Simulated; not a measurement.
# Pd3Tl3Nd3, PBE: a self-consistent calculation at fixed positions

Program: an electronic-structure code (development build), plane waves with its own PAW datasets. The cell is strained, with displaced atoms. It was generated, and needn't be a real material.

## Input

Lengths are in Å, energies in eV and positions fractional. Keys for the starting density, mixing and convergence are left out.

```yaml
crystal:
  lattice:
    - [3.838562, 6.859848, 0.184931]
    - [-3.788919, 6.831186, 0.226506]
    - [-0.020771, 0.118681, 3.84051]
  atoms:
    - { symbol: Pd, position: [0.991871, 0.026732, 0.457978] }
    - { symbol: Tl, position: [0.274482, 0.730188, 0.009708] }
    - { symbol: Tl, position: [0.792625, 0.956182, 0.983464] }
    - { symbol: Tl, position: [0.050365, 0.229852, 0.001278] }
    - { symbol: Nd, position: [0.596191, 0.447372, 0.571929] }
    - { symbol: Nd, position: [0.436033, 0.960848, 0.480321] }
    - { symbol: Nd, position: [0.035409, 0.584013, 0.532597] }
    - { symbol: Pd, position: [0.305734, 0.352698, 0.992229] }
    - { symbol: Pd, position: [0.655487, 0.695688, 0.006495] }
kpoints:
  mp_grid: { grid: [3, 3, 5], shift: [0.0, 0.0, 0.5] }
magnetization:
  spin_polarized: false
scf:
  occupations: { method: fermi_dirac }
  lower_state_search: "off"
hamiltonian:
  pseudopotentials: { kind: paw }
  xc: pbe
basis:
  ecutwfc: 420
```

## Result

- Free energy: -77242.5915 eV per cell, -8582.5102 eV per atom (its zero depends on the PAW datasets)
- Energy extrapolated to zero smearing: -77241.6995 eV per cell
- Valence electrons: 135
- k-points at the start of the run: 23
- Spin: not polarised

Electrons near each atom are the smooth valence density's integral over a sphere (radii in Å: Pd 1.40, Tl 1.40, Nd 1.40). The spheres may overlap, only waves up to 11 Å⁻¹ are summed, and the values aren't ionic charges.

| Atom | Electrons |
|---|---|
| Pd 1 | 17.47 |
| Tl 2 | 11.55 |
| Tl 3 | 11.48 |
| Tl 4 | 11.55 |
| Nd 5 | 11.61 |
| Nd 6 | 11.68 |
| Nd 7 | 11.68 |
| Pd 8 | 17.42 |
| Pd 9 | 17.51 |

Long-wave Fourier components of the smooth valence density, as its integral over the cell times exp(-iG·r), in electrons:

| h k l | d, Å | Re | Im |
|---|---|---|---|
| 1 1 0 | 6.836 | 0.04 | -3.75 |
| 1 0 0 | 6.683 | 4.55 | -5.28 |
| 0 1 0 | 6.638 | 1.86 | 7.63 |
| 2 1 0 | 3.926 | 20.7 | 8.91 |
| 1 2 0 | 3.898 | 16.7 | -6.62 |
| 0 0 1 | 3.835 | 15.6 | 1.25 |
| 1 -1 0 | 3.813 | 28.1 | 17.3 |
| 1 1 1 | 3.435 | -18.7 | 2.08 |
| 2 2 0 | 3.418 | 5.16 | -4.34 |
| 0 1 1 | 3.379 | -9.94 | -5.41 |
| 1 0 1 | 3.355 | -12.2 | -7.32 |
| 2 0 0 | 3.341 | 4.93 | -5.33 |
| 0 2 0 | 3.319 | 6.26 | 1.73 |
| 1 0 -1 | 3.298 | -8.30 | -0.56 |

This state isn't known to be the ground state.
